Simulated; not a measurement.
# Li2O3Pr, a composed functional: a self-consistent calculation at fixed positions

Program: an electronic-structure code (development build), plane waves with its own PAW datasets. The cell is a slab in vacuum. It was generated, and needn't be a real material.

## Input

Lengths are in Å, energies in eV and positions fractional. Keys for the starting density, mixing and convergence are left out.

```yaml
crystal:
  lattice:
    - [3.355652, 0.0, 0.0]
    - [0.084942, -5.35136, 0.0]
    - [0.0, 0.0, 14.204027]
  atoms:
    - { symbol: Li, position: [0.505557, 0.124012, 0.162996] }
    - { symbol: Li, position: [0.505201, 0.592033, 0.07569] }
    - { symbol: O, position: [0.016879, 0.876021, 0.1163] }
    - { symbol: O, position: [0.503309, 0.467336, 0.219547] }
    - { symbol: O, position: [0.509597, 0.269796, 0.016106] }
    - { symbol: Pr, position: [0.001834, 0.710119, 0.254994] }
kpoints:
  mp_grid: { grid: [5, 4, 1], shift: [0.0, 0.0, 0.0] }
magnetization:
  spin_polarized: false
scf:
  occupations: { method: fermi_dirac }
  lower_state_search: "off"
hamiltonian:
  pseudopotentials: { kind: paw }
  xc: { exchange: { rpw86: 0.8, slater: 0.2 }, correlation: pbe }
basis:
  ecutwfc: 420
```

## Result

- Free energy: -9044.7008 eV per cell, -1507.4501 eV per atom (its zero depends on the PAW datasets)
- Energy extrapolated to zero smearing: -9044.4256 eV per cell
- Valence electrons: 37
- k-points at the start of the run: 11
- Spin: not polarised

Electrons near each atom are the smooth valence density's integral over a sphere (radii in Å: Li 1.40, O 0.95, Pr 1.40). The spheres may overlap, only waves up to 11 Å⁻¹ are summed, and the values aren't ionic charges.

| Atom | Electrons |
|---|---|
| Li 1 | 2.92 |
| Li 2 | 2.97 |
| O 3 | 5.51 |
| O 4 | 5.67 |
| O 5 | 5.26 |
| Pr 6 | 10.73 |

Long-wave Fourier components of the smooth valence density, as its integral over the cell times exp(-iG·r), in electrons:

| h k l | d, Å | Re | Im |
|---|---|---|---|
| 0 0 1 | 14.204 | 15.4 | -26.4 |
| 0 0 2 | 7.102 | -9.51 | -12.9 |
| 0 1 0 | 5.351 | -4.80 | 6.01 |
| 0 1 1 | 5.008 | 9.56 | 1.75 |
| 0 1 -1 | 5.008 | -8.51 | -7.31 |
| 0 0 3 | 4.735 | -2.19 | 5.07 |
| 0 1 2 | 4.274 | 6.39 | -12.1 |
| 0 1 -2 | 4.274 | 3.49 | -8.61 |
| 0 0 4 | 3.551 | 8.28 | -0.67 |
| 0 1 3 | 3.546 | -5.44 | -10.9 |
| 0 1 -3 | 3.546 | 1.70 | 2.96 |
| 1 0 0 | 3.355 | -2.33 | -0.07 |
| 1 0 1 | 3.265 | -5.10 | -1.61 |
| 1 0 -1 | 3.265 | -4.70 | 1.64 |

This state isn't known to be the ground state.
